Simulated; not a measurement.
# O6Se2Au6N2, r2SCAN: a self-consistent calculation at fixed positions

Program: an electronic-structure code (development build), plane waves with its own PAW datasets. The cell is a slab in vacuum. It was generated, and needn't be a real material.

## Input

Lengths are in Å, energies in eV and positions fractional. Keys for the starting density, mixing and convergence are left out.

```yaml
crystal:
  lattice:
    - [6.06288, 0.0, 0.0]
    - [0.45117, -6.020277, 0.0]
    - [0.0, 0.0, 22.08737427]
  atoms:
    - { symbol: O, position: [0.871449, 0.160174, 0.48283418] }
    - { symbol: O, position: [0.130199, 0.189418, 0.38699481] }
    - { symbol: O, position: [0.205847, 0.867794, 0.46589398] }
    - { symbol: O, position: [0.719954, 0.678315, 0.527102] }
    - { symbol: O, position: [0.405439, 0.734253, 0.60581301] }
    - { symbol: O, position: [0.691254, 0.405117, 0.61516476] }
    - { symbol: Se, position: [0.004335, 0.017904, 0.42806407] }
    - { symbol: Se, position: [0.549806, 0.556917, 0.57087363] }
    - { symbol: Au, position: [0.528861, 0.848581, 0.42601439] }
    - { symbol: Au, position: [0.878144, 0.030468, 0.5752244] }
    - { symbol: Au, position: [0.984126, 0.528964, 0.38483524] }
    - { symbol: Au, position: [0.499551, 0.346773, 0.43213428] }
    - { symbol: Au, position: [0.052577, 0.520418, 0.52373361] }
    - { symbol: Au, position: [0.386127, 0.075198, 0.56237106] }
    - { symbol: "N", position: [0.85189, 0.860446, 0.39189089] }
    - { symbol: "N", position: [0.383534, 0.392383, 0.52972362] }
kpoints:
  mp_grid: { grid: [3, 3, 1], shift: [0.0, 0.5, 0.0] }
magnetization:
  spin_polarized: false
scf:
  occupations: { method: gaussian, width: 0.032 }
  lower_state_search: "off"
hamiltonian:
  pseudopotentials: { kind: paw }
  xc: r2scan
efield:
  axis: 3
  dipole_correction: true
  amplitude: 0.091
basis:
  ecutwfc: 500
```

## Result

- Free energy: -94096.4317 eV per cell, -5881.0270 eV per atom (its zero depends on the PAW datasets)
- Energy extrapolated to zero smearing: -94096.4317 eV per cell
- Valence electrons: 192
- k-points at the start of the run: 5
- Spin: not polarised

Electrons near each atom are the smooth valence density's integral over a sphere (radii in Å: O 0.95, Se 1.40, Au 1.40, N 1.02). The spheres may overlap, only waves up to 11 Å⁻¹ are summed, and the values aren't ionic charges.

| Atom | Electrons |
|---|---|
| O 1 | 5.80 |
| O 2 | 5.85 |
| O 3 | 5.77 |
| O 4 | 5.85 |
| O 5 | 5.94 |
| O 6 | 5.90 |
| Se 7 | 18.37 |
| Se 8 | 19.00 |
| Au 9 | 17.79 |
| Au 10 | 17.60 |
| Au 11 | 17.76 |
| Au 12 | 17.63 |
| Au 13 | 17.80 |
| Au 14 | 17.79 |
| N 15 | 5.24 |
| N 16 | 5.08 |

Long-wave Fourier components of the smooth valence density, as its integral over the cell times exp(-iG·r), in electrons:

| h k l | d, Å | Re | Im |
|---|---|---|---|
| 0 0 1 | 22.087 | -169 | -9.57 |
| 0 0 2 | 11.044 | 110 | 12.6 |
| 0 0 3 | 7.362 | -37.9 | -6.51 |
| 1 0 0 | 6.046 | 0.26 | 6.61 |
| 0 1 0 | 6.020 | -0.26 | -0.06 |
| 1 0 1 | 5.831 | -1.53 | -20.2 |
| 1 0 -1 | 5.831 | 4.11 | 10.8 |
| 0 1 1 | 5.808 | 0.24 | 0.81 |
| 0 1 -1 | 5.808 | -2.15 | 0.11 |
| 0 0 4 | 5.522 | -23.6 | -5.64 |
| 1 0 2 | 5.303 | 0.14 | 21.9 |
| 1 0 -2 | 5.303 | -8.49 | -22.3 |
| 0 1 2 | 5.286 | 1.21 | -0.05 |
| 0 1 -2 | 5.286 | 4.83 | -2.73 |

This state isn't known to be the ground state.
